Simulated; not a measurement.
# Mg2Zn2Ag4, HSE06: a self-consistent calculation at fixed positions

Program: an electronic-structure code (development build), plane waves with its own PAW datasets. The cell is strained, with displaced atoms. It was generated, and needn't be a real material.

## Input

Lengths are in Å, energies in eV and positions fractional. Keys for the starting density, mixing and convergence are left out.

```yaml
crystal:
  lattice:
    - [-3.197287, -0.009748, 3.175537]
    - [3.213663, -0.013242, 3.191913]
    - [-0.003494, 6.379534, -0.022989]
  atoms:
    - { symbol: Mg, position: [0.042587, 0.972785, 0.045934] }
    - { symbol: Mg, position: [0.547889, 0.499424, 0.470043] }
    - { symbol: Zn, position: [0.076827, 0.074345, 0.558937] }
    - { symbol: Zn, position: [0.468773, 0.556718, 0.986198] }
    - { symbol: Ag, position: [0.997269, 0.46894, 0.248198] }
    - { symbol: Ag, position: [0.506811, 0.969097, 0.727607] }
    - { symbol: Ag, position: [0.966519, 0.583896, 0.796159] }
    - { symbol: Ag, position: [0.560361, 0.049146, 0.253395] }
kpoints:
  mp_grid: { grid: [3, 3, 2], shift: [0, 0, 0] }
magnetization:
  spin_polarized: false
scf:
  occupations: { method: fermi_dirac, width: 0.1181 }
hamiltonian:
  pseudopotentials: { kind: paw }
  xc: hse06
basis:
  ecutwfc: 420
```

## Result

The hybrid ran on the mesh above. Its free energy and density were then corrected to a 4×4×3 mesh, by adding the change that a PBE run showed between the two meshes.

- Free energy: -40860.4873 eV per cell, -5107.5609 eV per atom (its zero depends on the PAW datasets)
- Valence electrons: 120
- k-points at the start of the run: 10
- Spin: not polarised

Electrons near each atom are the smooth valence density's integral over a sphere (radii in Å: Mg 1.40, Zn 1.40, Ag 1.40). The spheres may overlap, only waves up to 11 Å⁻¹ are summed, and the values aren't ionic charges.

| Atom | Electrons |
|---|---|
| Mg 1 | 9.31 |
| Mg 2 | 9.21 |
| Zn 3 | 11.40 |
| Zn 4 | 11.38 |
| Ag 5 | 18.29 |
| Ag 6 | 18.34 |
| Ag 7 | 18.30 |
| Ag 8 | 18.25 |

Long-wave Fourier components of the smooth valence density, as its integral over the cell times exp(-iG·r), in electrons:

| h k l | d, Å | Re | Im |
|---|---|---|---|
| 0 0 1 | 6.379 | 2.83 | -0.24 |
| 0 1 0 | 4.529 | 0.83 | 3.49 |
| 1 0 0 | 4.506 | -0.10 | 3.65 |
| 0 1 -1 | 3.703 | 7.66 | 6.23 |
| 1 0 -1 | 3.688 | 0.36 | -1.01 |
| 0 1 1 | 3.683 | -22.8 | 14.3 |
| 1 0 1 | 3.673 | 7.72 | -1.63 |
| 1 -1 0 | 3.205 | -19.1 | -3.40 |
| 0 0 2 | 3.190 | -22.1 | -1.85 |
| 1 1 0 | 3.184 | -20.7 | -3.63 |
| 1 -1 1 | 2.865 | 4.54 | 5.30 |
| 1 -1 -1 | 2.863 | -8.48 | -3.45 |
| 1 1 -1 | 2.857 | -3.12 | 9.97 |
| 1 1 1 | 2.840 | 7.50 | 4.95 |

This state isn't known to be the ground state.
